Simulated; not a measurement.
# Ag2K2F8, r2SCAN: a self-consistent calculation at fixed positions

Program: an electronic-structure code (development build), plane waves with its own PAW datasets. The cell is a slab in vacuum. It was generated, and needn't be a real material.

## Input

Lengths are in Å, energies in eV and positions fractional. Keys for the starting density, mixing and convergence are left out.

```yaml
crystal:
  lattice:
    - [5.776018, 0.0, 0.0]
    - [3.160616, -6.464988, 0.0]
    - [0.0, 0.0, 21.27057675]
  atoms:
    - { symbol: Ag, position: [0.476276, 0.055235, 0.41182443] }
    - { symbol: Ag, position: [0.87278, 0.261, 0.53354361] }
    - { symbol: K, position: [0.172582, 0.657005, 0.47111812] }
    - { symbol: K, position: [0.579753, 0.863288, 0.5913922] }
    - { symbol: F, position: [0.693582, 0.945018, 0.47829059] }
    - { symbol: F, position: [0.156062, 0.016475, 0.51946451] }
    - { symbol: F, position: [0.427025, 0.809051, 0.39961305] }
    - { symbol: F, position: [0.774859, 0.141674, 0.60038695] }
    - { symbol: F, position: [0.591415, 0.511145, 0.54456059] }
    - { symbol: F, position: [0.051805, 0.581528, 0.58800365] }
    - { symbol: F, position: [0.979838, 0.373718, 0.46583382] }
    - { symbol: F, position: [0.51565, 0.300929, 0.42343823] }
kpoints:
  mp_grid: { grid: [4, 3, 1], shift: [0.5, 0.0, 0.0] }
magnetization:
  spin_polarized: false
scf:
  occupations: { method: fermi_dirac }
  lower_state_search: "off"
hamiltonian:
  pseudopotentials: { kind: paw }
  xc: r2scan
efield:
  axis: 3
  dipole_correction: true
basis:
  ecutwfc: 500
```

## Result

- Free energy: -24766.6857 eV per cell, -2063.8905 eV per atom (its zero depends on the PAW datasets)
- Energy extrapolated to zero smearing: -24766.5723 eV per cell
- Valence electrons: 112
- k-points at the start of the run: 6
- Spin: not polarised

Electrons near each atom are the smooth valence density's integral over a sphere (radii in Å: Ag 1.40, K 1.40, F 0.96). The spheres may overlap, only waves up to 11 Å⁻¹ are summed, and the values aren't ionic charges.

| Atom | Electrons |
|---|---|
| Ag 1 | 18.48 |
| Ag 2 | 19.03 |
| K 3 | 7.84 |
| K 4 | 7.82 |
| F 5 | 6.73 |
| F 6 | 6.76 |
| F 7 | 6.68 |
| F 8 | 6.71 |
| F 9 | 6.74 |
| F 10 | 6.56 |
| F 11 | 6.71 |
| F 12 | 6.69 |

Long-wave Fourier components of the smooth valence density, as its integral over the cell times exp(-iG·r), in electrons:

| h k l | d, Å | Re | Im |
|---|---|---|---|
| 0 0 1 | 21.271 | -101 | -1.90 |
| 0 0 2 | 10.635 | 72.9 | 2.92 |
| 0 0 3 | 7.090 | -36.4 | -2.50 |
| 0 1 0 | 6.465 | 15.5 | -15.3 |
| 0 1 1 | 6.186 | -12.5 | 7.81 |
| 0 1 -1 | 6.186 | -12.4 | 22.0 |
| 0 1 2 | 5.524 | 4.62 | -1.69 |
| 0 1 -2 | 5.524 | 4.97 | -25.6 |
| 1 1 0 | 5.354 | -3.52 | -7.36 |
| 0 0 4 | 5.318 | 3.21 | 0.54 |
| 1 1 1 | 5.192 | 3.59 | 16.7 |
| 1 1 -1 | 5.192 | -0.84 | -1.20 |
| 1 0 0 | 5.189 | -10.2 | 13.5 |
| 1 0 1 | 5.041 | -3.54 | 2.54 |

This state isn't known to be the ground state.
